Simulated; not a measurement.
# Ag2Te4In2, HSE06: a self-consistent calculation at fixed positions

Program: an electronic-structure code (development build), plane waves with its own PAW datasets. The cell is a known structure type with other elements put in, at an estimated volume. It was generated, and needn't be a real material.

## Input

Lengths are in Å, energies in eV and positions fractional. Keys for the starting density, mixing and convergence are left out.

```yaml
crystal:
  lattice:
    - [0.0, 6.209124, 0.0]
    - [6.209124, 0.0, 0.0]
    - [3.104562, 3.104562, -6.212144]
  atoms:
    - { symbol: Ag, position: [0.0, 0.0, 0.0] }
    - { symbol: Ag, position: [0.75, 0.25, 0.5] }
    - { symbol: Te, position: [0.375, 0.35, 0.75] }
    - { symbol: Te, position: [0.65, 0.125, 0.25] }
    - { symbol: Te, position: [0.875, 0.9, 0.75] }
    - { symbol: Te, position: [0.1, 0.625, 0.25] }
    - { symbol: In, position: [0.5, 0.5, 0.0] }
    - { symbol: In, position: [0.25, 0.75, 0.5] }
kpoints:
  mp_grid: { grid: [2, 2, 2], shift: [0, 0, 0] }
magnetization:
  spin_polarized: false
scf:
  occupations: { method: gaussian, width: 0.1763 }
hamiltonian:
  pseudopotentials: { kind: paw }
  xc: hse06
basis:
  ecutwfc: 420
```

## Result

The hybrid ran on the mesh above. Its free energy and density were then corrected to a 3×3×3 mesh, by adding the change that a PBE run showed between the two meshes.

- Free energy: -54330.7086 eV per cell, -6791.3386 eV per atom (its zero depends on the PAW datasets)
- Valence electrons: 128
- k-points at the start of the run: 4
- Spin: not polarised

Electrons near each atom are the smooth valence density's integral over a sphere (radii in Å: Ag 1.40, Te 1.40, In 1.40). The spheres may overlap, only waves up to 11 Å⁻¹ are summed, and the values aren't ionic charges.

| Atom | Electrons |
|---|---|
| Ag 1 | 18.35 |
| Ag 2 | 18.35 |
| Te 3 | 14.26 |
| Te 4 | 14.26 |
| Te 5 | 14.26 |
| Te 6 | 14.26 |
| In 7 | 11.46 |
| In 8 | 11.46 |

Long-wave Fourier components of the smooth valence density, as its integral over the cell times exp(-iG·r), in electrons:

| h k l | d, Å | Re | Im |
|---|---|---|---|
| 0 1 0 | 5.554 | 8.94 | -8.94 |
| 0 1 1 | 5.554 | 8.94 | 8.94 |
| 1 0 0 | 5.554 | 8.94 | 8.94 |
| 1 0 1 | 5.554 | 8.94 | -8.94 |
| 1 1 0 | 3.585 | 45.6 | 42.7 |
| 1 1 2 | 3.585 | 45.6 | -42.7 |
| 1 -1 1 | 3.585 | 45.6 | 42.7 |
| 1 -1 -1 | 3.585 | 45.6 | -42.7 |
| 0 1 2 | 3.445 | 3.20 | -3.20 |
| 0 1 -1 | 3.445 | 3.20 | 3.20 |
| 1 0 2 | 3.445 | 3.20 | 3.20 |
| 1 0 -1 | 3.445 | 3.20 | -3.20 |
| 0 0 2 | 3.106 | 2.75 | 0.00 |
| 0 2 1 | 3.105 | 3.63 | 0.00 |

This state isn't known to be the ground state.
